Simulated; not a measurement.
# Cr2Ag2Se2, revPBE0: a self-consistent calculation at fixed positions

Program: an electronic-structure code (development build), plane waves with its own PAW datasets. The cell is a known structure type with other elements put in, at an estimated volume. It was generated, and needn't be a real material.

## Input

Lengths are in Å, energies in eV and positions fractional. Keys for the starting density, mixing and convergence are left out.

```yaml
crystal:
  lattice:
    - [4.078449, 0.0, 0.0]
    - [0.0, 4.043675, 0.0]
    - [0.0, 0.0, 6.269187]
  atoms:
    - { symbol: Cr, position: [0.25, 0.75, 0.105], spin: 3.0 }
    - { symbol: Cr, position: [0.75, 0.25, 0.895], spin: 3.0 }
    - { symbol: Ag, position: [0.25, 0.25, 0.449] }
    - { symbol: Ag, position: [0.75, 0.75, 0.551] }
    - { symbol: Se, position: [0.25, 0.25, 0.873] }
    - { symbol: Se, position: [0.75, 0.75, 0.127] }
kpoints:
  mp_grid: { grid: [5, 5, 3], shift: [0, 0, 0] }
magnetization:
  spin_polarized: true
scf:
  occupations: { method: fermi_dirac, width: 0.1047 }
hamiltonian:
  pseudopotentials: { kind: paw }
  xc: revpbe0
basis:
  ecutwfc: 420
```

## Result

- Free energy: -32896.7481 eV per cell, -5482.7913 eV per atom (its zero depends on the PAW datasets)
- Energy extrapolated to zero smearing: -32896.7363 eV per cell
- Valence electrons: 98
- k-points at the start of the run: 18
- Spin: collinear
- Total spin moment of the cell: about 6.3 μB

Electrons near each atom are the smooth valence density's integral over a sphere (radii in Å: Cr 1.40, Ag 1.40, Se 1.40). The spheres may overlap, only waves up to 11 Å⁻¹ are summed, and the values aren't ionic charges. The spin moments are the program's own, from other spheres that don't overlap.

| Atom | Electrons | Spin moment, μB |
|---|---|---|
| Cr 1 | 14.29 | 2.69 |
| Cr 2 | 14.29 | 2.69 |
| Ag 3 | 18.03 | -0.02 |
| Ag 4 | 18.03 | -0.02 |
| Se 5 | 15.93 | -0.10 |
| Se 6 | 15.93 | -0.10 |

Long-wave Fourier components of the smooth valence density, as its integral over the cell times exp(-iG·r), in electrons:

| h k l | d, Å | Re | Im |
|---|---|---|---|
| 0 0 1 | 6.269 | 7.48 | 0.00 |
| 1 0 1 | 3.419 | -4.39 | 0.00 |
| 1 0 -1 | 3.419 | 4.39 | 0.00 |
| 0 1 1 | 3.398 | 20.6 | 0.00 |
| 0 1 -1 | 3.398 | -20.6 | 0.00 |
| 0 0 2 | 3.135 | 25.3 | 0.00 |
| 1 1 0 | 2.872 | -27.3 | 0.00 |
| 1 -1 0 | 2.872 | 27.3 | 0.00 |
| 1 1 1 | 2.611 | 21.1 | 0.00 |
| 1 1 -1 | 2.611 | 21.1 | 0.00 |
| 1 -1 1 | 2.611 | -21.1 | 0.00 |
| 1 -1 -1 | 2.611 | -21.1 | 0.00 |
| 1 0 2 | 2.485 | 16.0 | 0.00 |
| 1 0 -2 | 2.485 | -16.0 | 0.00 |

This state isn't known to be the ground state.
